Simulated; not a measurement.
# Se4In2Zn, PBE: a self-consistent calculation at fixed positions

Program: an electronic-structure code (development build), plane waves with its own PAW datasets. The cell is strained, with displaced atoms. It was generated, and needn't be a real material.

## Input

Lengths are in Å, energies in eV and positions fractional. Keys for the starting density, mixing and convergence are left out.

```yaml
crystal:
  lattice:
    - [0.059583, 5.562289, 0.015386]
    - [5.61264, 0.059583, -0.080415]
    - [2.916513, 2.795553, -5.77681]
  atoms:
    - { symbol: Se, position: [0.352087, 0.350302, 0.801984] }
    - { symbol: Se, position: [0.621492, 0.063949, 0.242363] }
    - { symbol: Se, position: [0.9081, 0.937935, 0.727811] }
    - { symbol: Se, position: [0.10947, 0.602315, 0.318249] }
    - { symbol: In, position: [0.719539, 0.308094, 0.484266] }
    - { symbol: Zn, position: [0.033122, 0.948937, 0.031747] }
    - { symbol: In, position: [0.48045, 0.501338, 0.073499] }
kpoints:
  mp_grid: { grid: [4, 4, 3], shift: [0.5, 0.0, 0.5] }
magnetization:
  spin_polarized: false
scf:
  occupations: { method: fermi_dirac }
  lower_state_search: "off"
hamiltonian:
  pseudopotentials: { kind: paw }
  xc: pbe
basis:
  ecutwfc: 420
```

## Result

- Free energy: -36392.5525 eV per cell, -5198.9361 eV per atom (its zero depends on the PAW datasets)
- Energy extrapolated to zero smearing: -36392.5496 eV per cell
- Valence electrons: 102
- k-points at the start of the run: 24
- Spin: not polarised

Electrons near each atom are the smooth valence density's integral over a sphere (radii in Å: Se 1.40, In 1.40, Zn 1.40). The spheres may overlap, only waves up to 11 Å⁻¹ are summed, and the values aren't ionic charges.

| Atom | Electrons |
|---|---|
| Se 1 | 15.15 |
| Se 2 | 15.05 |
| Se 3 | 15.01 |
| Se 4 | 15.39 |
| In 5 | 11.70 |
| Zn 6 | 11.51 |
| In 7 | 11.57 |

Long-wave Fourier components of the smooth valence density, as the integral over the cell of the density times exp(-iG·r), in electrons:

| h k l | d, Å | Re | Im |
|---|---|---|---|
| 0 0 1 | 5.742 | 6.70 | -7.35 |
| 0 1 1 | 5.098 | 12.0 | 10.1 |
| 1 0 0 | 5.017 | 1.92 | 3.97 |
| 1 0 1 | 4.994 | -1.88 | -7.03 |
| 0 1 0 | 4.985 | 2.17 | -9.30 |
| 1 1 1 | 3.993 | 8.73 | 5.91 |
| 1 -1 0 | 3.908 | 9.92 | -1.20 |
| 1 1 2 | 3.303 | 13.4 | -49.7 |
| 1 -1 -1 | 3.267 | 26.1 | -38.5 |
| 1 1 0 | 3.254 | 20.5 | 42.7 |
| 0 1 2 | 3.205 | -5.23 | -13.7 |
| 1 -1 1 | 3.195 | 29.0 | 38.8 |
| 1 0 -1 | 3.162 | -8.35 | -15.6 |
| 1 0 2 | 3.145 | 10.5 | 6.76 |

This state isn't known to be the ground state.
